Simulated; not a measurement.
# Hf2PdHI2, r2SCAN with spin-orbit coupling: a self-consistent calculation at fixed positions

Program: an electronic-structure code (development build), plane waves with its own PAW datasets. The cell is a crystal's, with a point defect. It was generated, and needn't be a real material.

## Input

Lengths are in Å, energies in eV and positions fractional. Keys for the starting density, mixing and convergence are left out.

```yaml
crystal:
  lattice:
    - [0.016252, 3.883293, 0.031775]
    - [3.579922, -1.926567, -0.022128]
    - [0.559536, -0.083186, -10.523248]
  atoms:
    - { symbol: Hf, position: [0.200726, 0.343268, 0.861529] }
    - { symbol: Hf, position: [0.865512, 0.715869, 0.139336] }
    - { symbol: Pd, position: [0.416582, 0.831275, 0.960514] }
    - { symbol: H, position: [0.565155, 0.138697, 0.033335] }
    - { symbol: I, position: [0.134778, 0.30289, 0.334978] }
    - { symbol: I, position: [0.855688, 0.677856, 0.671896] }
kpoints:
  mp_grid: { grid: [5, 5, 2], shift: [0.0, 0.0, 0.5] }
magnetization:
  noncollinear: true
  spin_orbit: true
scf:
  occupations: { method: fermi_dirac }
hamiltonian:
  pseudopotentials: { kind: paw_fr }
  xc: r2scan
basis:
  ecutwfc: 500
```

## Result

- Free energy: -53441.1263 eV per cell, -8906.8544 eV per atom (its zero depends on the PAW datasets)
- Energy extrapolated to zero smearing: -53441.0835 eV per cell
- Valence electrons: 105
- k-points at the start of the run: 25
- Spin: spinor wavefunctions, with every site's spin moment under 0.01 μB

Electrons near each atom are the smooth valence density's integral over a sphere (radii in Å: Hf 1.40, Pd 1.40, H 0.66, I 1.40). The spheres may overlap, only waves up to 11 Å⁻¹ are summed, and the values aren't ionic charges.

| Atom | Electrons |
|---|---|
| Hf 1 | 24.37 |
| Hf 2 | 23.71 |
| Pd 3 | 18.42 |
| H 4 | 0.85 |
| I 5 | 15.12 |
| I 6 | 15.15 |

Long-wave Fourier components of the smooth valence density, as its integral over the cell times exp(-iG·r), in electrons:

| h k l | d, Å | Re | Im |
|---|---|---|---|
| 0 0 1 | 10.521 | 34.0 | 4.36 |
| 0 0 2 | 5.261 | -7.75 | 7.73 |
| 0 1 0 | 3.583 | -16.7 | 13.2 |
| 0 0 3 | 3.507 | 0.12 | 7.19 |
| 0 1 1 | 3.450 | 6.50 | 8.10 |
| 1 0 0 | 3.427 | 20.7 | -9.57 |
| 1 -1 0 | 3.401 | 21.5 | 5.42 |
| 0 1 -1 | 3.336 | -3.71 | 16.9 |
| 1 -1 -1 | 3.275 | 5.43 | 7.85 |
| 1 0 1 | 3.270 | 4.30 | -16.0 |
| 1 0 -1 | 3.247 | -17.2 | -0.35 |
| 1 -1 1 | 3.198 | -8.60 | 3.00 |
| 0 1 2 | 3.040 | 53.8 | 5.11 |
| 1 -1 -2 | 2.910 | 26.9 | 8.92 |

This state isn't known to be the ground state.
